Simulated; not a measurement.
# Eu4H4Co, PBE: a self-consistent calculation at fixed positions

Program: an electronic-structure code (development build), plane waves with its own PAW datasets. The cell is a known structure type with other elements put in, at an estimated volume. It was generated, and needn't be a real material.

## Input

Lengths are in Å, energies in eV and positions fractional. Keys for the starting density, mixing and convergence are left out.

```yaml
crystal:
  lattice:
    - [0.0, 0.0, 5.13658763]
    - [3.95765801, -3.95765801, 2.56829431]
    - [3.95765801, 3.95765801, -2.56829431]
  atoms:
    - { symbol: Eu, position: [0.211, 0.184, 0.606] }
    - { symbol: Eu, position: [0.395, 0.394, 0.184] }
    - { symbol: Eu, position: [0.789, 0.816, 0.394] }
    - { symbol: Eu, position: [0.605, 0.606, 0.816] }
    - { symbol: H, position: [0.292, 0.774, 0.358] }
    - { symbol: H, position: [0.066, 0.642, 0.774] }
    - { symbol: H, position: [0.708, 0.226, 0.642] }
    - { symbol: H, position: [0.934, 0.358, 0.226] }
    - { symbol: Co, position: [0.0, 0.0, 0.0] }
kpoints:
  mp_grid: { grid: [4, 3, 3], shift: [0.5, 0.0, 0.0] }
magnetization:
  spin_polarized: true
scf:
  occupations: { method: fermi_dirac }
hamiltonian:
  pseudopotentials: { kind: paw }
  xc: pbe
basis:
  ecutwfc: 420
```

## Result

- Free energy: -40256.3832 eV per cell, -4472.9315 eV per atom (its zero depends on the PAW datasets)
- Energy extrapolated to zero smearing: -40256.2393 eV per cell
- Valence electrons: 89
- k-points at the start of the run: 18
- Spin: collinear
- Total spin moment of the cell: about 28.1 μB

Electrons near each atom are the smooth valence density's integral over a sphere (radii in Å: Eu 1.40, H 0.66, Co 1.39). The spheres may overlap, only waves up to 11 Å⁻¹ are summed, and the values aren't ionic charges. The spin moments are the program's own, from other spheres that don't overlap.

| Atom | Electrons | Spin moment, μB |
|---|---|---|
| Eu 1 | 14.85 | 6.58 |
| Eu 2 | 14.85 | 6.58 |
| Eu 3 | 14.85 | 6.58 |
| Eu 4 | 14.85 | 6.58 |
| H 5 | 0.62 | -0.01 |
| H 6 | 0.62 | -0.01 |
| H 7 | 0.62 | -0.01 |
| H 8 | 0.62 | -0.01 |
| Co 9 | 16.01 | -1.82 |

Long-wave Fourier components of the smooth valence density, as its integral over the cell times exp(-iG·r), in electrons:

| h k l | d, Å | Re | Im |
|---|---|---|---|
| 0 0 1 | 5.597 | 3.88 | 0.00 |
| 0 1 0 | 5.597 | 3.88 | 0.00 |
| 1 1 -1 | 4.309 | 1.96 | 0.00 |
| 1 0 0 | 4.309 | 1.96 | 0.00 |
| 1 0 -1 | 4.309 | 1.96 | 0.00 |
| 1 1 0 | 4.309 | 1.96 | 0.00 |
| 0 1 -1 | 3.958 | -1.09 | 0.00 |
| 0 1 1 | 3.958 | -1.09 | 0.00 |
| 1 0 -2 | 2.915 | 47.2 | 0.00 |
| 1 1 -2 | 2.915 | 3.32 | 0.00 |
| 1 0 1 | 2.915 | 3.32 | 0.00 |
| 1 1 1 | 2.915 | 47.2 | 0.00 |
| 1 2 0 | 2.915 | 3.32 | 0.00 |
| 1 2 -1 | 2.915 | 47.2 | 0.00 |

This state isn't known to be the ground state.
